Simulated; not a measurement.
# CdCrF6, PBE: a self-consistent calculation at fixed positions

Program: an electronic-structure code (development build), plane waves with its own PAW datasets. The cell is strained, with displaced atoms. It was generated, and needn't be a real material.

## Input

Lengths are in Å, energies in eV and positions fractional. Keys for the starting density, mixing and convergence are left out.

```yaml
crystal:
  lattice:
    - [2.511661, 4.343343, 0.003011]
    - [-2.506278, 4.340236, -0.001111]
    - [0.001969, -2.893525, 4.564678]
  atoms:
    - { symbol: Cd, position: [0.447262, 0.538466, 0.492266] }
    - { symbol: Cr, position: [0.01515, 0.010819, 0.009311] }
    - { symbol: F, position: [0.220136, 0.643256, 0.809054] }
    - { symbol: F, position: [0.940649, 0.188098, 0.754031] }
    - { symbol: F, position: [0.607592, 0.940112, 0.777523] }
    - { symbol: F, position: [0.803739, 0.351459, 0.206925] }
    - { symbol: F, position: [0.064033, 0.775934, 0.244025] }
    - { symbol: F, position: [0.422766, 0.053431, 0.224376] }
kpoints:
  mp_grid: { grid: [4, 4, 4], shift: [0.0, 0.0, 0.5] }
magnetization:
  spin_polarized: false
scf:
  occupations: { method: fermi_dirac }
  lower_state_search: "off"
hamiltonian:
  pseudopotentials: { kind: paw }
  xc: pbe
basis:
  ecutwfc: 420
```

## Result

- Free energy: -16482.5982 eV per cell, -2060.3248 eV per atom (its zero depends on the PAW datasets)
- Energy extrapolated to zero smearing: -16482.4292 eV per cell
- Valence electrons: 76
- k-points at the start of the run: 32
- Spin: not polarised

Electrons near each atom are the smooth valence density's integral over a sphere (radii in Å: Cd 1.40, Cr 1.40, F 0.96). The spheres may overlap, only waves up to 11 Å⁻¹ are summed, and the values aren't ionic charges.

| Atom | Electrons |
|---|---|
| Cd 1 | 18.81 |
| Cr 2 | 15.81 |
| F 3 | 6.78 |
| F 4 | 6.71 |
| F 5 | 6.70 |
| F 6 | 6.78 |
| F 7 | 6.76 |
| F 8 | 6.70 |

Long-wave Fourier components of the smooth valence density, as its integral over the cell times exp(-iG·r), in electrons:

| h k l | d, Å | Re | Im |
|---|---|---|---|
| 0 0 1 | 4.565 | 1.34 | -1.63 |
| 1 0 0 | 4.145 | 0.11 | -5.59 |
| 1 1 -1 | 4.138 | -2.20 | -2.77 |
| 0 1 0 | 4.138 | 2.95 | 3.58 |
| 0 1 -1 | 3.669 | 25.8 | -5.00 |
| 1 1 0 | 3.668 | 27.8 | 0.91 |
| 1 0 -1 | 3.667 | 24.3 | 3.54 |
| 1 0 1 | 2.692 | 19.6 | 2.76 |
| 1 1 -2 | 2.688 | 24.2 | -1.77 |
| 0 1 1 | 2.687 | 18.9 | -2.00 |
| 1 -1 0 | 2.509 | 2.23 | 7.81 |
| 2 1 -1 | 2.509 | 7.94 | 3.35 |
| 1 2 -1 | 2.506 | 5.71 | -5.29 |
| 0 1 -2 | 2.318 | -4.18 | 4.49 |

This state isn't known to be the ground state.
